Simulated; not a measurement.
# ZrIr, PBE: a self-consistent calculation at fixed positions

Program: an electronic-structure code (development build), plane waves with its own PAW datasets. The cell matches entry 1523583 of the Crystallography Open Database, at 1.048 times its volume per atom.

## Input

Lengths are in Å, energies in eV and positions fractional. Keys for the starting density, mixing and convergence are left out.

```yaml
crystal:
  lattice:
    - [3.370542, 0.0, 0.0]
    - [0.0, 3.370542, 0.0]
    - [0.0, 0.0, 3.370542]
  atoms:
    - { symbol: Zr, position: [0.5, 0.5, 0.5] }
    - { symbol: Ir, position: [0.0, 0.0, 0.0] }
kpoints:
  mp_grid: { grid: [5, 5, 5], shift: [0.0, 0.0, 0.0] }
magnetization:
  spin_polarized: false
scf:
  occupations: { method: cold, width: 0.1036 }
  lower_state_search: "off"
hamiltonian:
  pseudopotentials: { kind: paw }
  xc: pbe
basis:
  ecutwfc: 420
```

## Result

- Free energy: -16120.5957 eV per cell, -8060.2979 eV per atom (its zero depends on the PAW datasets)
- Energy extrapolated to zero smearing: -16120.5911 eV per cell
- Valence electrons: 29
- k-points at the start of the run: 10
- Spin: not polarised

Electrons near each atom are the smooth valence density's integral over a sphere (radii in Å: Zr 1.40, Ir 1.40). The spheres may overlap, only waves up to 11 Å⁻¹ are summed, and the values aren't ionic charges.

| Atom | Electrons |
|---|---|
| Zr 1 | 10.01 |
| Ir 2 | 15.91 |

Long-wave Fourier components of the smooth valence density, as its integral over the cell times exp(-iG·r), in electrons:

| h k l | d, Å | Re | Im |
|---|---|---|---|
| 0 0 1 | 3.370 | 4.39 | 0.00 |
| 0 1 0 | 3.370 | 4.39 | 0.00 |
| 1 0 0 | 3.370 | 4.39 | 0.00 |
| 0 1 1 | 2.383 | 11.8 | 0.00 |
| 0 1 -1 | 2.383 | 11.8 | 0.00 |
| 1 0 1 | 2.383 | 11.8 | 0.00 |
| 1 0 -1 | 2.383 | 11.8 | 0.00 |
| 1 1 0 | 2.383 | 11.8 | 0.00 |
| 1 -1 0 | 2.383 | 11.8 | 0.00 |
| 1 1 1 | 1.946 | 2.32 | 0.00 |
| 1 1 -1 | 1.946 | 2.32 | 0.00 |
| 1 -1 1 | 1.946 | 2.32 | 0.00 |
| 1 -1 -1 | 1.946 | 2.32 | 0.00 |
| 0 0 2 | 1.685 | 6.01 | 0.00 |

This state isn't known to be the ground state.
